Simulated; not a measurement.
# Cl6K2TiBr, a composed functional: a self-consistent calculation at fixed positions

Program: an electronic-structure code (development build), plane waves with its own PAW datasets. The cell is a crystal's, with a point defect. It was generated, and needn't be a real material.

## Input

Lengths are in Å, energies in eV and positions fractional. Keys for the starting density, mixing and convergence are left out.

```yaml
crystal:
  lattice:
    - [-0.091351, 5.013739, 5.161936]
    - [4.920766, -0.070182, 5.140768]
    - [4.966193, 5.037998, -0.11561]
  atoms:
    - { symbol: Cl, position: [0.742543, 0.280315, 0.224422] }
    - { symbol: Cl, position: [0.25103, 0.745597, 0.230238] }
    - { symbol: Cl, position: [0.222748, 0.763877, 0.769979] }
    - { symbol: Cl, position: [0.763223, 0.262268, 0.766287] }
    - { symbol: Cl, position: [0.259367, 0.229128, 0.767946] }
    - { symbol: Cl, position: [0.795822, 0.721234, 0.245901] }
    - { symbol: K, position: [0.22133, 0.238629, 0.309812] }
    - { symbol: K, position: [0.724143, 0.795591, 0.74968] }
    - { symbol: Ti, position: [0.990335, 0.022178, 0.994925] }
    - { symbol: Br, position: [0.587671, 0.459605, 0.457833] }
kpoints:
  mp_grid: { grid: [3, 3, 3], shift: [0.0, 0.0, 0.0] }
magnetization:
  spin_polarized: false
scf:
  occupations: { method: tetrahedron }
  lower_state_search: "off"
hamiltonian:
  pseudopotentials: { kind: paw }
  xc: { exchange: { rpw86: 0.17, b88: 0.83 }, correlation: lda }
basis:
  ecutwfc: 420
```

## Result

- Free energy: -15130.5406 eV per cell, -1513.0541 eV per atom (its zero depends on the PAW datasets)
- Valence electrons: 79
- k-points at the start of the run: 14
- Spin: not polarised

Electrons near each atom are the smooth valence density's integral over a sphere (radii in Å: Cl 1.28, K 1.40, Ti 1.40, Br 1.40). The spheres may overlap, only waves up to 11 Å⁻¹ are summed, and the values aren't ionic charges.

| Atom | Electrons |
|---|---|
| Cl 1 | 6.45 |
| Cl 2 | 6.26 |
| Cl 3 | 6.25 |
| Cl 4 | 6.34 |
| Cl 5 | 6.26 |
| Cl 6 | 6.29 |
| K 7 | 7.79 |
| K 8 | 7.79 |
| Ti 9 | 10.81 |
| Br 10 | 6.39 |

Long-wave Fourier components of the smooth valence density, as its integral over the cell times exp(-iG·r), in electrons:

| h k l | d, Å | Re | Im |
|---|---|---|---|
| 0 0 1 | 5.939 | 5.95 | -0.52 |
| 1 0 0 | 5.905 | 8.08 | 3.07 |
| 0 1 0 | 5.871 | 5.78 | -2.80 |
| 1 1 1 | 5.764 | 7.59 | -0.43 |
| 1 1 0 | 5.207 | 11.9 | -4.02 |
| 1 0 1 | 5.060 | 11.6 | -0.94 |
| 0 1 1 | 4.988 | 11.8 | 7.91 |
| 0 1 -1 | 3.663 | 13.6 | -3.40 |
| 1 0 -1 | 3.651 | 13.0 | 1.39 |
| 2 1 1 | 3.596 | 14.4 | 2.48 |
| 1 -1 0 | 3.569 | 12.3 | -2.64 |
| 1 2 1 | 3.554 | 13.7 | -3.50 |
| 1 1 2 | 3.535 | 14.3 | -3.28 |
| 1 1 -1 | 3.156 | 9.44 | 1.57 |

This state isn't known to be the ground state.
